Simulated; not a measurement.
# O2FeLi, r2SCAN50: a self-consistent calculation at fixed positions

Program: an electronic-structure code (development build), plane waves with its own PAW datasets. The cell is a known structure type with other elements put in, at an estimated volume. It was generated, and needn't be a real material.

## Input

Lengths are in Å, energies in eV and positions fractional. Keys for the starting density, mixing and convergence are left out.

```yaml
crystal:
  lattice:
    - [2.736413, 0.0, 0.0]
    - [-1.368207, 2.369804, 0.0]
    - [-1.368207, 0.789935, 4.532334]
  atoms:
    - { symbol: O, position: [0.2417, 0.7583, 0.7251] }
    - { symbol: O, position: [0.7583, 0.2417, 0.2749] }
    - { symbol: Fe, position: [0.5, 0.5, 0.5], spin: 4.0 }
    - { symbol: Li, position: [0.0, 0.0, 0.0] }
kpoints:
  mp_grid: { grid: [8, 8, 4], shift: [0, 0, 0] }
magnetization:
  spin_polarized: true
scf:
  occupations: { method: fermi_dirac }
hamiltonian:
  pseudopotentials: { kind: paw }
  xc: r2scan50
basis:
  ecutwfc: 500
```

## Result

- Free energy: -5825.8593 eV per cell, -1456.4648 eV per atom (its zero depends on the PAW datasets)
- Energy extrapolated to zero smearing: -5825.8593 eV per cell
- Valence electrons: 31
- k-points at the start of the run: 78
- Spin: collinear
- Total spin moment of the cell: about 5.0 μB

Electrons near each atom are the smooth valence density's integral over a sphere (radii in Å: O 0.95, Fe 1.40, Li 1.40). The spheres may overlap, only waves up to 11 Å⁻¹ are summed, and the values aren't ionic charges. The spin moments are the program's own, from other spheres that don't overlap.

| Atom | Electrons | Spin moment, μB |
|---|---|---|
| O 1 | 6.02 | 0.29 |
| O 2 | 6.02 | 0.29 |
| Fe 3 | 17.25 | 4.08 |
| Li 4 | 4.08 | 0.01 |

Long-wave Fourier components of the smooth valence density, as its integral over the cell times exp(-iG·r), in electrons:

| h k l | d, Å | Re | Im |
|---|---|---|---|
| 0 0 1 | 4.532 | -12.6 | 0.00 |
| 0 1 0 | 2.335 | -7.44 | 0.00 |
| 1 0 0 | 2.335 | -7.44 | 0.00 |
| 1 -1 -1 | 2.335 | -7.44 | 0.00 |
| 0 0 2 | 2.266 | 4.02 | 0.00 |
| 0 1 1 | 2.238 | 3.65 | 0.00 |
| 1 0 -1 | 2.238 | 3.65 | 0.00 |
| 1 -1 0 | 2.238 | 3.65 | 0.00 |
| 0 1 -1 | 1.944 | 15.5 | 0.00 |
| 1 0 1 | 1.944 | 15.5 | 0.00 |
| 1 -1 -2 | 1.944 | 15.5 | 0.00 |
| 0 1 2 | 1.787 | -4.68 | 0.00 |
| 1 0 -2 | 1.787 | -4.68 | 0.00 |
| 1 -1 1 | 1.787 | -4.68 | 0.00 |

This state isn't known to be the ground state. A hybrid can settle in a wrong state on a partly filled d or f shell, so these values are doubtful.
